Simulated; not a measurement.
# Sn4Lu4Pb2, r2SCAN: a self-consistent calculation at fixed positions

Program: an electronic-structure code (development build), plane waves with its own PAW datasets. The cell is a known structure type with other elements put in, at an estimated volume. It was generated, and needn't be a real material.

## Input

Lengths are in Å, energies in eV and positions fractional. Keys for the starting density, mixing and convergence are left out.

```yaml
crystal:
  lattice:
    - [8.294911, 0.0, 0.0]
    - [0.0, 8.294911, 0.0]
    - [0.0, 0.0, 3.838432]
  atoms:
    - { symbol: Sn, position: [0.3717, 0.8717, 0.0] }
    - { symbol: Sn, position: [0.1283, 0.3717, 0.0] }
    - { symbol: Sn, position: [0.6283, 0.1283, 0.0] }
    - { symbol: Sn, position: [0.8717, 0.6283, 0.0] }
    - { symbol: Lu, position: [0.1684, 0.6684, 0.5] }
    - { symbol: Lu, position: [0.3316, 0.1684, 0.5] }
    - { symbol: Lu, position: [0.8316, 0.3316, 0.5] }
    - { symbol: Lu, position: [0.6684, 0.8316, 0.5] }
    - { symbol: Pb, position: [0.0, 0.0, 0.0] }
    - { symbol: Pb, position: [0.5, 0.5, 0.0] }
kpoints:
  mp_grid: { grid: [2, 2, 5], shift: [0.0, 0.0, 0.5] }
magnetization:
  spin_polarized: false
scf:
  occupations: { method: fermi_dirac }
  lower_state_search: "off"
hamiltonian:
  pseudopotentials: { kind: paw }
  xc: r2scan
basis:
  ecutwfc: 500
```

## Result

- Free energy: -106974.9085 eV per cell, -10697.4909 eV per atom (its zero depends on the PAW datasets)
- Energy extrapolated to zero smearing: -106974.7871 eV per cell
- Valence electrons: 184
- k-points at the start of the run: 9
- Spin: not polarised

Electrons near each atom are the smooth valence density's integral over a sphere (radii in Å: Sn 1.40, Lu 1.40, Pb 1.40). The spheres may overlap, only waves up to 11 Å⁻¹ are summed, and the values aren't ionic charges.

| Atom | Electrons |
|---|---|
| Sn 1 | 12.44 |
| Sn 2 | 12.44 |
| Sn 3 | 12.44 |
| Sn 4 | 12.44 |
| Lu 5 | 22.82 |
| Lu 6 | 22.82 |
| Lu 7 | 22.82 |
| Lu 8 | 22.82 |
| Pb 9 | 12.03 |
| Pb 10 | 12.03 |

Long-wave Fourier components of the smooth valence density, as its integral over the cell times exp(-iG·r), in electrons:

| h k l | d, Å | Re | Im |
|---|---|---|---|
| 1 1 0 | 5.865 | -21.0 | 0.00 |
| 1 -1 0 | 5.865 | -21.0 | 0.00 |
| 0 2 0 | 4.147 | -23.6 | 0.00 |
| 2 0 0 | 4.147 | -23.6 | 0.00 |
| 0 0 1 | 3.838 | -19.4 | 0.00 |
| 1 2 0 | 3.710 | -29.1 | 0.00 |
| 1 -2 0 | 3.710 | 29.1 | 0.00 |
| 2 1 0 | 3.710 | 29.1 | 0.00 |
| 2 -1 0 | 3.710 | -29.1 | 0.00 |
| 1 1 1 | 3.212 | 16.6 | 0.00 |
| 1 1 -1 | 3.212 | 16.6 | 0.00 |
| 1 -1 1 | 3.212 | 16.6 | 0.00 |
| 1 -1 -1 | 3.212 | 16.6 | 0.00 |
| 2 2 0 | 2.933 | 33.1 | 0.00 |

This state isn't known to be the ground state.
